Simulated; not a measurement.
# Ba2H4Se6, r2SCAN: a self-consistent calculation at fixed positions

Program: an electronic-structure code (development build), plane waves with its own PAW datasets. The cell is a slab in vacuum. It was generated, and needn't be a real material.

## Input

Lengths are in Å, energies in eV and positions fractional. Keys for the starting density, mixing and convergence are left out.

```yaml
crystal:
  lattice:
    - [7.321335, 0.0, 0.0]
    - [-1.862122, -6.950608, 0.0]
    - [0.0, 0.0, 21.21342472]
  atoms:
    - { symbol: Ba, position: [0.311692, 0.685506, 0.59931034] }
    - { symbol: Ba, position: [0.68721, 0.316668, 0.46764684] }
    - { symbol: H, position: [0.850291, 0.851175, 0.40068966] }
    - { symbol: H, position: [0.15349, 0.154321, 0.52918828] }
    - { symbol: H, position: [0.147524, 0.146875, 0.40158002] }
    - { symbol: H, position: [0.857816, 0.856623, 0.5323743] }
    - { symbol: Se, position: [0.832207, 0.579746, 0.59439433] }
    - { symbol: Se, position: [0.176974, 0.418264, 0.46703128] }
    - { symbol: Se, position: [0.581789, 0.830009, 0.46267079] }
    - { symbol: Se, position: [0.41854, 0.174071, 0.59665278] }
    - { symbol: Se, position: [0.890996, 0.117759, 0.59213334] }
    - { symbol: Se, position: [0.108141, 0.886558, 0.46702621] }
kpoints:
  mp_grid: { grid: [3, 3, 1], shift: [0.5, 0.0, 0.0] }
magnetization:
  spin_polarized: false
scf:
  occupations: { method: fermi_dirac }
  lower_state_search: "off"
hamiltonian:
  pseudopotentials: { kind: paw }
  xc: r2scan
efield:
  axis: 3
  dipole_correction: true
basis:
  ecutwfc: 500
```

## Result

- Free energy: -44859.3845 eV per cell, -3738.2820 eV per atom (its zero depends on the PAW datasets)
- Energy extrapolated to zero smearing: -44859.2309 eV per cell
- Valence electrons: 120
- k-points at the start of the run: 5
- Spin: not polarised

Electrons near each atom are the smooth valence density's integral over a sphere (radii in Å: Ba 1.40, H 0.66, Se 1.40). The spheres may overlap, only waves up to 11 Å⁻¹ are summed, and the values aren't ionic charges.

| Atom | Electrons |
|---|---|
| Ba 1 | 7.25 |
| Ba 2 | 7.27 |
| H 3 | 0.43 |
| H 4 | 0.43 |
| H 5 | 0.43 |
| H 6 | 0.43 |
| Se 7 | 14.76 |
| Se 8 | 14.74 |
| Se 9 | 14.74 |
| Se 10 | 14.75 |
| Se 11 | 14.63 |
| Se 12 | 14.64 |

Long-wave Fourier components of the smooth valence density, as its integral over the cell times exp(-iG·r), in electrons:

| h k l | d, Å | Re | Im |
|---|---|---|---|
| 0 0 1 | 21.213 | -107 | 19.3 |
| 0 0 2 | 10.607 | 73.0 | -27.5 |
| 1 0 0 | 7.072 | 7.28 | -0.23 |
| 0 0 3 | 7.071 | -31.4 | 18.9 |
| 0 1 0 | 6.951 | 6.17 | -0.72 |
| 1 0 1 | 6.709 | -12.6 | 2.08 |
| 1 0 -1 | 6.709 | -0.97 | 0.42 |
| 0 1 1 | 6.605 | 1.63 | -0.72 |
| 0 1 -1 | 6.605 | -12.9 | -0.31 |
| 1 0 2 | 5.884 | 15.8 | -5.61 |
| 1 0 -2 | 5.884 | -4.97 | -2.37 |
| 0 1 2 | 5.814 | -8.50 | 4.07 |
| 0 1 -2 | 5.814 | 16.7 | 3.38 |
| 1 -1 0 | 5.758 | -0.37 | -0.14 |

This state isn't known to be the ground state.
